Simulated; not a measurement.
# Co3S2Sn2, r2SCAN +U: a self-consistent calculation at fixed positions

Program: an electronic-structure code (development build), plane waves with its own PAW datasets. The cell matches entry 1528948 of the Crystallography Open Database, at 1.042 times its volume per atom.

## Input

Lengths are in Å, energies in eV and positions fractional. Keys for the starting density, mixing and convergence are left out.

```yaml
crystal:
  lattice:
    - [2.71542719, 1.56775448, 4.43579583]
    - [-2.71542719, 1.56775448, 4.43579583]
    - [0.0, -3.13549882, 4.43579583]
  atoms:
    - { symbol: Co, position: [0.0, 0.0, 0.5], spin: 3.0 }
    - { symbol: Co, position: [0.5, 0.0, 0.0], spin: 3.0 }
    - { symbol: Co, position: [0.0, 0.5, 0.0], spin: 3.0 }
    - { symbol: S, position: [0.283, 0.283, 0.283] }
    - { symbol: S, position: [0.717, 0.717, 0.717] }
    - { symbol: Sn, position: [0.5, 0.5, 0.5] }
    - { symbol: Sn, position: [0.0, 0.0, 0.0] }
kpoints:
  mp_grid: { grid: [4, 4, 4], shift: [0.0, 0.0, 0.0] }
magnetization:
  spin_polarized: true
scf:
  occupations: { method: cold, width: 0.0236 }
hamiltonian:
  pseudopotentials: { kind: paw }
  xc: r2scan
  hubbard:
    projectors: all-electron-ortho-atomic
    sites: [{ species: Co, l: d, u_eff: 2.34 }]
basis:
  ecutwfc: 500
```

## Result

- Free energy: -29281.6508 eV per cell, -4183.0930 eV per atom (its zero depends on the PAW datasets)
- Energy extrapolated to zero smearing: -29281.6508 eV per cell
- Valence electrons: 91
- k-points at the start of the run: 36 (the crystal's symmetry wasn't imposed)
- Spin: collinear
- Total spin moment of the cell: about 3.6 μB

Electrons near each atom are the smooth valence density's integral over a sphere (radii in Å: Co 1.39, S 1.32, Sn 1.40). The spheres may overlap, only waves up to 11 Å⁻¹ are summed, and the values aren't ionic charges. The spin moments are the program's own, from other spheres that don't overlap.

| Atom | Electrons | Spin moment, μB |
|---|---|---|
| Co 1 | 17.06 | 1.35 |
| Co 2 | 17.05 | 1.45 |
| Co 3 | 17.06 | 1.35 |
| S 4 | 5.58 | -0.09 |
| S 5 | 5.58 | -0.09 |
| Sn 6 | 12.31 | -0.12 |
| Sn 7 | 12.22 | -0.01 |

Long-wave Fourier components of the smooth valence density, as its integral over the cell times exp(-iG·r), in electrons:

| h k l | d, Å | Re | Im |
|---|---|---|---|
| 1 1 1 | 4.436 | -39.2 | 0.00 |
| 0 1 0 | 4.434 | 12.9 | 0.00 |
| 1 0 0 | 4.434 | 12.9 | 0.00 |
| 0 0 1 | 4.434 | 12.9 | 0.00 |
| 1 1 0 | 3.841 | -1.21 | 0.00 |
| 0 1 1 | 3.841 | -1.22 | 0.00 |
| 1 0 1 | 3.841 | -1.21 | 0.00 |
| 1 2 1 | 2.716 | 5.83 | 0.00 |
| 2 1 1 | 2.716 | 5.81 | 0.00 |
| 1 1 2 | 2.716 | 5.83 | 0.00 |
| 1 -1 0 | 2.715 | 7.13 | 0.00 |
| 0 1 -1 | 2.715 | 7.11 | 0.00 |
| 1 0 -1 | 2.715 | 7.13 | 0.00 |
| 2 2 1 | 2.316 | 8.11 | 0.00 |

This state isn't known to be the ground state.
